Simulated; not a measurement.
# PBr6K2, a composed functional: a self-consistent calculation at fixed positions

Program: an electronic-structure code (development build), plane waves with its own PAW datasets. The cell is a known structure type with other elements put in, then strained and with its atoms displaced. It was generated, and needn't be a real material.

## Input

Lengths are in Å, energies in eV and positions fractional. Keys for the starting density, mixing and convergence are left out.

```yaml
crystal:
  lattice:
    - [-0.362634, 5.280616, 5.432552]
    - [5.233152, -0.102988, 5.172906]
    - [5.176436, 4.964253, -0.046271]
  atoms:
    - { symbol: P, position: [0.995848, 0.015921, 0.984102] }
    - { symbol: Br, position: [0.750793, 0.251133, 0.252045] }
    - { symbol: Br, position: [0.257008, 0.733152, 0.234323] }
    - { symbol: Br, position: [0.219474, 0.754236, 0.770527] }
    - { symbol: Br, position: [0.769407, 0.242356, 0.748103] }
    - { symbol: Br, position: [0.25237, 0.247702, 0.744558] }
    - { symbol: Br, position: [0.784539, 0.741822, 0.229731] }
    - { symbol: K, position: [0.251411, 0.255799, 0.255586] }
    - { symbol: K, position: [0.745091, 0.740174, 0.738256] }
kpoints:
  mp_grid: { grid: [3, 3, 3], shift: [0.5, 0.5, 0.5] }
magnetization:
  spin_polarized: false
scf:
  occupations: { method: fermi_dirac }
  lower_state_search: "off"
hamiltonian:
  pseudopotentials: { kind: paw }
  xc: { exchange: r2scan, correlation: pbesol }
basis:
  ecutwfc: 500
```

## Result

- Free energy: -20656.4963 eV per cell, -2295.1663 eV per atom (its zero depends on the PAW datasets)
- Energy extrapolated to zero smearing: -20656.4463 eV per cell
- Valence electrons: 65
- k-points at the start of the run: 14
- Spin: not polarised

Electrons near each atom are the smooth valence density's integral over a sphere (radii in Å: P 1.39, Br 1.40, K 1.40). The spheres may overlap, only waves up to 11 Å⁻¹ are summed, and the values aren't ionic charges.

| Atom | Electrons |
|---|---|
| P 1 | 4.07 |
| Br 2 | 6.02 |
| Br 3 | 6.04 |
| Br 4 | 6.05 |
| Br 5 | 6.09 |
| Br 6 | 6.03 |
| Br 7 | 6.05 |
| K 8 | 7.78 |
| K 9 | 7.78 |

Long-wave Fourier components of the smooth valence density, as its integral over the cell times exp(-iG·r), in electrons:

| h k l | d, Å | Re | Im |
|---|---|---|---|
| 1 0 0 | 6.472 | 6.29 | -0.05 |
| 0 1 0 | 6.069 | 2.50 | -0.30 |
| 0 0 1 | 5.972 | 4.49 | 0.23 |
| 1 1 1 | 5.913 | 6.74 | 0.13 |
| 0 1 1 | 5.367 | -0.27 | 3.11 |
| 1 1 0 | 5.316 | -0.22 | 1.05 |
| 1 0 1 | 5.159 | -0.27 | 0.16 |
| 1 0 -1 | 3.885 | 6.44 | -1.14 |
| 1 -1 0 | 3.873 | 6.09 | -0.48 |
| 2 1 1 | 3.773 | 6.07 | 2.76 |
| 1 2 1 | 3.678 | 5.63 | 1.25 |
| 0 1 -1 | 3.635 | 5.94 | 0.07 |
| 1 1 2 | 3.583 | 5.91 | 1.26 |
| 1 -1 -1 | 3.360 | 0.73 | -0.41 |

This state isn't known to be the ground state.
